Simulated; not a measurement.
# CSiH4, PBEsol: a self-consistent calculation at fixed positions

Program: an electronic-structure code (development build), plane waves with its own PAW datasets. The system is an isolated atom, molecule or cluster in a periodic box.

## Input

Lengths are in Å, energies in eV and positions fractional. Keys for the starting density, mixing and convergence are left out.

```yaml
crystal:
  lattice:
    - [11.096411, 0.0, 0.0]
    - [0.0, 10.632333, 0.0]
    - [0.0, 0.0, 10.205669]
  atoms:
    - { symbol: C, position: [0.579028136, 0.522267163, 0.455609442], spin: 0.5 }
    - { symbol: Si, position: [0.445216152, 0.505745972, 0.530187992], spin: 0.5 }
    - { symbol: H, position: [0.617795864, 0.437144999, 0.42852975], spin: 0.0 }
    - { symbol: H, position: [0.616485125, 0.608944588, 0.439011253], spin: 0.0 }
    - { symbol: H, position: [0.382204136, 0.613579871, 0.57147025], spin: 0.0 }
    - { symbol: H, position: [0.393182322, 0.386420129, 0.551345288], spin: 0.0 }
kpoints:
  mp_grid: { grid: [1, 1, 1], shift: [0.0, 0.0, 0.0] }
magnetization:
  spin_polarized: true
scf:
  occupations: { method: fermi_dirac }
hamiltonian:
  pseudopotentials: { kind: paw }
  xc: pbesol
basis:
  ecutwfc: 420
total_charge: 1
```

## Result

- Free energy: -921.6859 eV per cell, -153.6143 eV per atom (its zero depends on the PAW datasets)
- Energy extrapolated to zero smearing: -921.6858 eV per cell
- Valence electrons: 11
- k-points at the start of the run: 1
- Spin: collinear
- Total spin moment of the cell: about 1.0 μB

Electrons near each atom are the smooth valence density's integral over a sphere (radii in Å: C 1.06, Si 1.40, H 0.66). The spheres may overlap, only waves up to 11 Å⁻¹ are summed, and the values aren't ionic charges. The spin moments are the program's own, from other spheres that don't overlap.

| Atom | Electrons | Spin moment, μB |
|---|---|---|
| C 1 | 4.32 | 0.11 |
| Si 2 | 4.14 | 0.02 |
| H 3 | 0.91 | -0.01 |
| H 4 | 0.92 | -0.01 |
| H 5 | 0.74 | -0.01 |
| H 6 | 0.73 | -0.01 |

Long-wave Fourier components of the smooth valence density, as its integral over the cell times exp(-iG·r), in electrons:

| h k l | d, Å | Re | Im |
|---|---|---|---|
| 1 0 0 | 11.096 | -8.98 | 0.70 |
| 0 1 0 | 10.632 | -9.70 | 0.86 |
| 0 0 1 | 10.206 | -9.95 | -0.44 |
| 1 1 0 | 7.677 | 7.65 | -1.52 |
| 1 -1 0 | 7.677 | 8.26 | -0.15 |
| 1 0 1 | 7.512 | 9.70 | -0.28 |
| 1 0 -1 | 7.512 | 6.57 | -1.03 |
| 0 1 1 | 7.363 | 8.88 | -0.24 |
| 0 1 -1 | 7.363 | 8.68 | -1.28 |
| 1 1 1 | 6.135 | -8.35 | 1.12 |
| 1 1 -1 | 6.135 | -5.47 | 1.65 |
| 1 -1 1 | 6.135 | -8.77 | -0.42 |
| 1 -1 -1 | 6.135 | -6.27 | 0.77 |
| 2 0 0 | 5.548 | 4.23 | -1.17 |

This state isn't known to be the ground state.
